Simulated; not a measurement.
# ZrCs2Cl6, PBE: a self-consistent calculation at fixed positions

Program: an electronic-structure code (development build), plane waves with its own PAW datasets. The cell is a known structure type with other elements put in, at an estimated volume. It was generated, and needn't be a real material.

## Input

Lengths are in Å, energies in eV and positions fractional. Keys for the starting density, mixing and convergence are left out.

```yaml
crystal:
  lattice:
    - [3.696303, 6.40218, 0.0]
    - [-3.696303, 6.40218, 0.0]
    - [0.0, 0.0, 5.964369]
  atoms:
    - { symbol: Zr, position: [0.0, 0.0, 0.0] }
    - { symbol: Cs, position: [0.3333, 0.3334, 0.7298] }
    - { symbol: Cs, position: [0.6667, 0.6666, 0.2702] }
    - { symbol: Cl, position: [0.1677, 0.6646, 0.2406] }
    - { symbol: Cl, position: [0.1677, 0.1677, 0.2406] }
    - { symbol: Cl, position: [0.6646, 0.1677, 0.2406] }
    - { symbol: Cl, position: [0.8323, 0.3354, 0.7594] }
    - { symbol: Cl, position: [0.3354, 0.8323, 0.7594] }
    - { symbol: Cl, position: [0.8323, 0.8323, 0.7594] }
kpoints:
  mp_grid: { grid: [3, 3, 3], shift: [0.0, 0.0, 0.5] }
magnetization:
  spin_polarized: false
scf:
  occupations: { method: fermi_dirac, width: 0.0262 }
  lower_state_search: "off"
hamiltonian:
  pseudopotentials: { kind: paw }
  xc: pbe
basis:
  ecutwfc: 420
```

## Result

- Free energy: -22020.0597 eV per cell, -2446.6733 eV per atom (its zero depends on the PAW datasets)
- Energy extrapolated to zero smearing: -22020.0597 eV per cell
- Valence electrons: 72
- k-points at the start of the run: 10
- Spin: not polarised

Electrons near each atom are the smooth valence density's integral over a sphere (radii in Å: Zr 1.40, Cs 1.40, Cl 1.28). The spheres may overlap, only waves up to 11 Å⁻¹ are summed, and the values aren't ionic charges.

| Atom | Electrons |
|---|---|
| Zr 1 | 9.70 |
| Cs 2 | 6.68 |
| Cs 3 | 6.68 |
| Cl 4 | 6.20 |
| Cl 5 | 6.20 |
| Cl 6 | 6.20 |
| Cl 7 | 6.20 |
| Cl 8 | 6.20 |
| Cl 9 | 6.20 |

Long-wave Fourier components of the smooth valence density, as the integral over the cell of the density times exp(-iG·r), in electrons:

| h k l | d, Å | Re | Im |
|---|---|---|---|
| 0 1 0 | 6.402 | 8.78 | 0.00 |
| 1 0 0 | 6.402 | 8.79 | 0.00 |
| 1 1 0 | 6.402 | 8.79 | 0.00 |
| 0 0 1 | 5.964 | 9.94 | 0.00 |
| 0 1 1 | 4.364 | 8.68 | 0.00 |
| 0 1 -1 | 4.364 | 8.99 | 0.00 |
| 1 0 1 | 4.364 | 8.68 | 0.00 |
| 1 0 -1 | 4.364 | 8.98 | 0.00 |
| 1 1 1 | 4.364 | 8.98 | 0.00 |
| 1 1 -1 | 4.364 | 8.68 | 0.00 |
| 1 -1 0 | 3.696 | 6.45 | 0.00 |
| 1 2 0 | 3.696 | 6.45 | 0.00 |
| 2 1 0 | 3.696 | 6.45 | 0.00 |
| 0 2 0 | 3.201 | -8.79 | 0.00 |

This state isn't known to be the ground state.
